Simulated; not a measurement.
# Yb4Si8, r2SCAN: a self-consistent calculation at fixed positions

Program: an electronic-structure code (development build), plane waves with its own PAW datasets. The cell is strained, with displaced atoms. It was generated, and needn't be a real material.

## Input

Lengths are in Å, energies in eV and positions fractional. Keys for the starting density, mixing and convergence are left out.

```yaml
crystal:
  lattice:
    - [5.80707, 3.300297, -0.018349]
    - [-3.847314, 6.558911, 0.046385]
    - [-0.022593, 0.016086, 4.169886]
  atoms:
    - { symbol: Yb, position: [0.967938, 0.012577, 0.033892] }
    - { symbol: Yb, position: [0.997471, 0.516006, 0.091978] }
    - { symbol: Yb, position: [0.52975, 0.777273, 0.946575] }
    - { symbol: Yb, position: [0.509151, 0.249098, 0.028623] }
    - { symbol: Si, position: [0.155856, 0.276106, 0.462594] }
    - { symbol: Si, position: [0.172368, 0.721942, 0.516764] }
    - { symbol: Si, position: [0.670842, 0.976703, 0.541255] }
    - { symbol: Si, position: [0.698795, 0.52251, 0.54377] }
    - { symbol: Si, position: [0.332664, 0.509238, 0.505727] }
    - { symbol: Si, position: [0.375302, 0.98047, 0.532413] }
    - { symbol: Si, position: [0.830397, 0.25732, 0.536496] }
    - { symbol: Si, position: [0.85378, 0.705698, 0.472917] }
kpoints:
  mp_grid: { grid: [3, 3, 4], shift: [0.0, 0.5, 0.5] }
magnetization:
  spin_polarized: false
scf:
  occupations: { method: fermi_dirac }
  lower_state_search: standard
hamiltonian:
  pseudopotentials: { kind: paw }
  xc: r2scan
basis:
  ecutwfc: 500
```

## Result

- Free energy: -60333.2010 eV per cell, -5027.7668 eV per atom (its zero depends on the PAW datasets)
- Energy extrapolated to zero smearing: -60333.0846 eV per cell
- Valence electrons: 128
- k-points at the start of the run: 18
- Spin: not polarised

Electrons near each atom are the smooth valence density's integral over a sphere (radii in Å: Yb 1.40, Si 1.40). The spheres may overlap, only waves up to 11 Å⁻¹ are summed, and the values aren't ionic charges.

| Atom | Electrons |
|---|---|
| Yb 1 | 22.12 |
| Yb 2 | 22.48 |
| Yb 3 | 22.37 |
| Yb 4 | 22.10 |
| Si 5 | 3.81 |
| Si 6 | 4.15 |
| Si 7 | 4.14 |
| Si 8 | 4.35 |
| Si 9 | 4.09 |
| Si 10 | 3.89 |
| Si 11 | 3.88 |
| Si 12 | 4.58 |

Long-wave Fourier components of the smooth valence density, as its integral over the cell times exp(-iG·r), in electrons:

| h k l | d, Å | Re | Im |
|---|---|---|---|
| 0 1 0 | 7.603 | 1.74 | 1.61 |
| 1 0 0 | 6.679 | 0.36 | 10.8 |
| 1 -1 0 | 5.052 | -3.77 | 4.31 |
| 1 1 0 | 4.984 | -8.20 | 5.25 |
| 0 0 1 | 4.170 | 55.6 | -10.3 |
| 0 2 0 | 3.801 | 0.83 | -1.29 |
| 0 1 1 | 3.675 | -1.73 | 5.87 |
| 0 1 -1 | 3.637 | 15.5 | -9.27 |
| 1 0 -1 | 3.546 | -1.47 | 24.7 |
| 1 0 1 | 3.528 | -3.09 | -9.45 |
| 2 0 0 | 3.339 | 61.8 | -0.23 |
| 1 -2 0 | 3.323 | 61.5 | 12.5 |
| 1 2 0 | 3.285 | 61.5 | -12.3 |
| 1 -1 -1 | 3.235 | 11.0 | -3.34 |

This state isn't known to be the ground state.
